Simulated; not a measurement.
# Si2, PBE0: a self-consistent calculation at fixed positions

Program: an electronic-structure code (development build), plane waves with its own PAW datasets. The cell matches entry 9011998 of the Crystallography Open Database, at 1.044 times its volume per atom.

## Input

Lengths are in Å, energies in eV and positions fractional. Keys for the starting density, mixing and convergence are left out.

```yaml
crystal:
  lattice:
    - [0.0, 2.754349, 2.754349]
    - [2.754349, 0.0, 2.754349]
    - [2.754349, 2.754349, 0.0]
  atoms:
    - { symbol: Si, position: [0.0, 0.0, 0.0] }
    - { symbol: Si, position: [0.25, 0.25, 0.25] }
kpoints:
  mp_grid: { grid: [3, 3, 3], shift: [0, 0, 0] }
magnetization:
  spin_polarized: false
scf:
  occupations: { method: fermi_dirac }
hamiltonian:
  pseudopotentials: { kind: paw }
  xc: pbe0
basis:
  ecutwfc: 420
```

## Result

The hybrid ran on the mesh above. Its free energy and density were then corrected to a 6×6×6 mesh, by adding the change that a PBE run showed between the two meshes.

- Free energy: -1272.9354 eV per cell, -636.4677 eV per atom (its zero depends on the PAW datasets)
- Valence electrons: 8
- k-points at the start of the run: 4
- Spin: not polarised

Electrons near each atom are the smooth valence density's integral over a sphere (radii in Å: Si 1.40). The spheres may overlap, only waves up to 11 Å⁻¹ are summed, and the values aren't ionic charges.

| Atom | Electrons |
|---|---|
| Si 1 | 3.50 |
| Si 2 | 3.50 |

Long-wave Fourier components of the smooth valence density, as its integral over the cell times exp(-iG·r), in electrons:

| h k l | d, Å | Re | Im |
|---|---|---|---|
| 0 0 1 | 3.180 | 1.29 | -1.29 |
| 0 1 0 | 3.180 | 1.29 | -1.29 |
| 1 0 0 | 3.180 | 1.29 | -1.29 |
| 1 1 1 | 3.180 | 1.29 | 1.29 |
| 0 1 -1 | 1.948 | -0.06 | 0.00 |
| 1 0 -1 | 1.948 | -0.06 | 0.00 |
| 1 1 2 | 1.948 | -0.06 | 0.00 |
| 1 2 1 | 1.948 | -0.06 | 0.00 |
| 1 -1 0 | 1.948 | -0.06 | 0.00 |
| 2 1 1 | 1.948 | -0.06 | 0.00 |
| 0 1 2 | 1.661 | -0.25 | -0.25 |
| 0 2 1 | 1.661 | -0.25 | -0.25 |
| 1 0 2 | 1.661 | -0.25 | -0.25 |
| 1 2 2 | 1.661 | -0.25 | 0.25 |

This state isn't known to be the ground state.
